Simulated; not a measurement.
# Se8Sr4Ge2S, PBE: a self-consistent calculation at fixed positions

Program: an electronic-structure code (development build), plane waves with its own PAW datasets. The cell is a crystal's, with a point defect. It was generated, and needn't be a real material.

## Input

Lengths are in Å, energies in eV and positions fractional. Keys for the starting density, mixing and convergence are left out.

```yaml
crystal:
  lattice:
    - [-10.270659, 0.120931, 0.14965]
    - [0.008067, -5.197942, 3.649428]
    - [-0.11591, 5.2463, 3.718222]
  atoms:
    - { symbol: Se, position: [0.43547, 0.140558, 0.581859] }
    - { symbol: Se, position: [0.560382, 0.570116, 0.121531] }
    - { symbol: Se, position: [0.060444, 0.148271, 0.567667] }
    - { symbol: Se, position: [0.949864, 0.578518, 0.130448] }
    - { symbol: Sr, position: [0.7476, 0.339826, 0.728509] }
    - { symbol: Sr, position: [0.246179, 0.72877, 0.363091] }
    - { symbol: Se, position: [0.749002, 0.832713, 0.715837] }
    - { symbol: Se, position: [0.245512, 0.694394, 0.831767] }
    - { symbol: Ge, position: [0.74416, 0.757402, 0.296857] }
    - { symbol: Ge, position: [0.255717, 0.317723, 0.768437] }
    - { symbol: Se, position: [0.760773, 0.114983, 0.26573] }
    - { symbol: Se, position: [0.253933, 0.25243, 0.119366] }
    - { symbol: Sr, position: [0.005446, 0.990941, 0.998698] }
    - { symbol: Sr, position: [0.501259, 0.998862, 0.994544] }
    - { symbol: S, position: [0.560002, 0.552361, 0.478237] }
kpoints:
  mp_grid: { grid: [2, 3, 3], shift: [0.5, 0.5, 0.0] }
magnetization:
  spin_polarized: false
scf:
  occupations: { method: fermi_dirac }
hamiltonian:
  pseudopotentials: { kind: paw }
  xc: pbe
total_charge: -2
basis:
  ecutwfc: 420
```

## Result

- Free energy: -67418.5367 eV per cell, -4494.5691 eV per atom (its zero depends on the PAW datasets)
- Energy extrapolated to zero smearing: -67418.4353 eV per cell
- Valence electrons: 204
- k-points at the start of the run: 9
- Spin: not polarised

Electrons near each atom are the smooth valence density's integral over a sphere (radii in Å: Se 1.40, Sr 1.40, Ge 1.40, S 1.32). The spheres may overlap, only waves up to 11 Å⁻¹ are summed, and the values aren't ionic charges.

| Atom | Electrons |
|---|---|
| Se 1 | 15.17 |
| Se 2 | 15.21 |
| Se 3 | 15.07 |
| Se 4 | 15.11 |
| Sr 5 | 8.11 |
| Sr 6 | 8.06 |
| Se 7 | 15.11 |
| Se 8 | 15.22 |
| Ge 9 | 13.16 |
| Ge 10 | 13.29 |
| Se 11 | 15.23 |
| Se 12 | 15.21 |
| Sr 13 | 8.11 |
| Sr 14 | 8.10 |
| S 15 | 5.36 |

Long-wave Fourier components of the smooth valence density, as its integral over the cell times exp(-iG·r), in electrons:

| h k l | d, Å | Re | Im |
|---|---|---|---|
| 1 0 0 | 10.265 | -4.62 | 0.58 |
| 0 0 1 | 6.054 | 10.1 | -2.96 |
| 0 1 0 | 5.983 | 6.04 | -3.30 |
| 1 0 1 | 5.302 | 28.7 | -10.4 |
| 0 1 -1 | 5.221 | -29.3 | 3.14 |
| 1 1 0 | 5.192 | -22.1 | 7.58 |
| 1 -1 0 | 5.146 | 30.9 | 8.63 |
| 2 0 0 | 5.133 | -34.9 | -3.50 |
| 1 0 -1 | 5.132 | -22.0 | -6.08 |
| 1 -1 1 | 4.698 | -5.37 | -3.81 |
| 1 1 -1 | 4.610 | 0.99 | 5.99 |
| 2 0 1 | 3.989 | 1.63 | -8.60 |
| 2 1 0 | 3.915 | 5.12 | -2.67 |
| 2 -1 0 | 3.876 | -5.46 | 12.8 |

This state isn't known to be the ground state.
